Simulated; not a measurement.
# P2Cu2Hf2, r2SCAN: a self-consistent calculation at fixed positions

Program: an electronic-structure code (development build), plane waves with its own PAW datasets. The cell is strained, with displaced atoms. It was generated, and needn't be a real material.

## Input

Lengths are in Å, energies in eV and positions fractional. Keys for the starting density, mixing and convergence are left out.

```yaml
crystal:
  lattice:
    - [5.576629, 3.17858, -0.037483]
    - [-1.894947, 3.241056, 0.057426]
    - [-0.076946, 0.063095, 6.013891]
  atoms:
    - { symbol: P, position: [0.160574, 0.525062, 0.225784] }
    - { symbol: P, position: [0.682346, 0.068718, 0.22037] }
    - { symbol: Cu, position: [0.17222, 0.515498, 0.645468] }
    - { symbol: Cu, position: [0.708024, 0.005821, 0.668539] }
    - { symbol: Hf, position: [0.01917, 0.931282, 0.954707] }
    - { symbol: Hf, position: [0.513544, 0.483196, 0.040993] }
kpoints:
  mp_grid: { grid: [3, 5, 3], shift: [0.0, 0.0, 0.0] }
magnetization:
  spin_polarized: false
scf:
  occupations: { method: fermi_dirac }
  lower_state_search: "off"
hamiltonian:
  pseudopotentials: { kind: paw }
  xc: r2scan
basis:
  ecutwfc: 500
```

## Result

- Free energy: -46245.0839 eV per cell, -7707.5140 eV per atom (its zero depends on the PAW datasets)
- Energy extrapolated to zero smearing: -46245.0569 eV per cell
- Valence electrons: 100
- k-points at the start of the run: 23
- Spin: not polarised

Electrons near each atom are the smooth valence density's integral over a sphere (radii in Å: P 1.39, Cu 1.40, Hf 1.40). The spheres may overlap, only waves up to 11 Å⁻¹ are summed, and the values aren't ionic charges.

| Atom | Electrons |
|---|---|
| P 1 | 4.68 |
| P 2 | 4.89 |
| Cu 3 | 18.26 |
| Cu 4 | 18.18 |
| Hf 5 | 23.89 |
| Hf 6 | 24.13 |

Long-wave Fourier components of the smooth valence density, as its integral over the cell times exp(-iG·r), in electrons:

| h k l | d, Å | Re | Im |
|---|---|---|---|
| 1 0 0 | 6.418 | 4.12 | 0.91 |
| 0 0 1 | 6.011 | 26.3 | 22.1 |
| 1 0 -1 | 4.413 | -1.85 | -12.8 |
| 1 0 1 | 4.363 | -3.92 | 13.7 |
| 0 1 0 | 3.753 | -1.89 | 6.45 |
| 1 -1 0 | 3.255 | 17.4 | 16.9 |
| 0 1 1 | 3.228 | -3.72 | 15.3 |
| 1 1 0 | 3.225 | 25.5 | 38.6 |
| 2 0 0 | 3.209 | 11.7 | -30.8 |
| 0 1 -1 | 3.140 | 3.98 | -5.83 |
| 0 0 2 | 3.006 | 14.8 | -27.1 |
| 1 -1 -1 | 2.902 | 53.9 | -17.2 |
| 1 1 1 | 2.866 | 15.7 | -15.1 |
| 2 0 -1 | 2.845 | 28.6 | 18.5 |

This state isn't known to be the ground state.
